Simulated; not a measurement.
# AuCrS2, PBE: a self-consistent calculation at fixed positions

Program: an electronic-structure code (development build), plane waves with its own PAW datasets. The cell is strained, with displaced atoms. It was generated, and needn't be a real material.

## Input

Lengths are in Å, energies in eV and positions fractional. Keys for the starting density, mixing and convergence are left out.

```yaml
crystal:
  lattice:
    - [1.730391, 3.049837, -0.028462]
    - [-1.742158, 3.056631, 0.013477]
    - [-1.824398, 1.003363, 7.15037]
  atoms:
    - { symbol: Au, position: [0.902759, 0.300504, 0.489091] }
    - { symbol: Cr, position: [0.402025, 0.393403, 0.01258] }
    - { symbol: S, position: [0.932643, 0.057358, 0.838641] }
    - { symbol: S, position: [0.582726, 0.621526, 0.180107] }
kpoints:
  mp_grid: { grid: [6, 6, 3], shift: [0.0, 0.5, 0.0] }
magnetization:
  spin_polarized: false
scf:
  occupations: { method: fermi_dirac }
  lower_state_search: "off"
hamiltonian:
  pseudopotentials: { kind: paw }
  xc: pbe
basis:
  ecutwfc: 420
```

## Result

- Free energy: -18330.5053 eV per cell, -4582.6263 eV per atom (its zero depends on the PAW datasets)
- Energy extrapolated to zero smearing: -18330.4404 eV per cell
- Valence electrons: 45
- k-points at the start of the run: 54
- Spin: not polarised

Electrons near each atom are the smooth valence density's integral over a sphere (radii in Å: Au 1.40, Cr 1.40, S 1.32). The spheres may overlap, only waves up to 11 Å⁻¹ are summed, and the values aren't ionic charges.

| Atom | Electrons |
|---|---|
| Au 1 | 17.78 |
| Cr 2 | 14.28 |
| S 3 | 5.55 |
| S 4 | 5.91 |

Long-wave Fourier components of the smooth valence density, as its integral over the cell times exp(-iG·r), in electrons:

| h k l | d, Å | Re | Im |
|---|---|---|---|
| 0 0 1 | 7.130 | 0.48 | -2.47 |
| 0 0 2 | 3.565 | 19.9 | 0.65 |
| 1 1 0 | 3.025 | 9.56 | -4.52 |
| 0 1 1 | 3.001 | -2.09 | 10.2 |
| 1 0 0 | 2.974 | 1.89 | 3.62 |
| 1 1 1 | 2.932 | -1.31 | 19.8 |
| 1 0 -1 | 2.918 | -16.8 | -14.6 |
| 0 1 0 | 2.895 | -10.2 | -15.5 |
| 1 1 -1 | 2.657 | 2.82 | 16.6 |
| 0 1 2 | 2.653 | -7.55 | -12.0 |
| 1 0 1 | 2.599 | -14.8 | -6.83 |
| 1 0 -2 | 2.491 | 2.97 | -4.84 |
| 1 1 2 | 2.479 | 5.19 | 0.73 |
| 0 1 -1 | 2.448 | -3.48 | 1.16 |

This state isn't known to be the ground state.
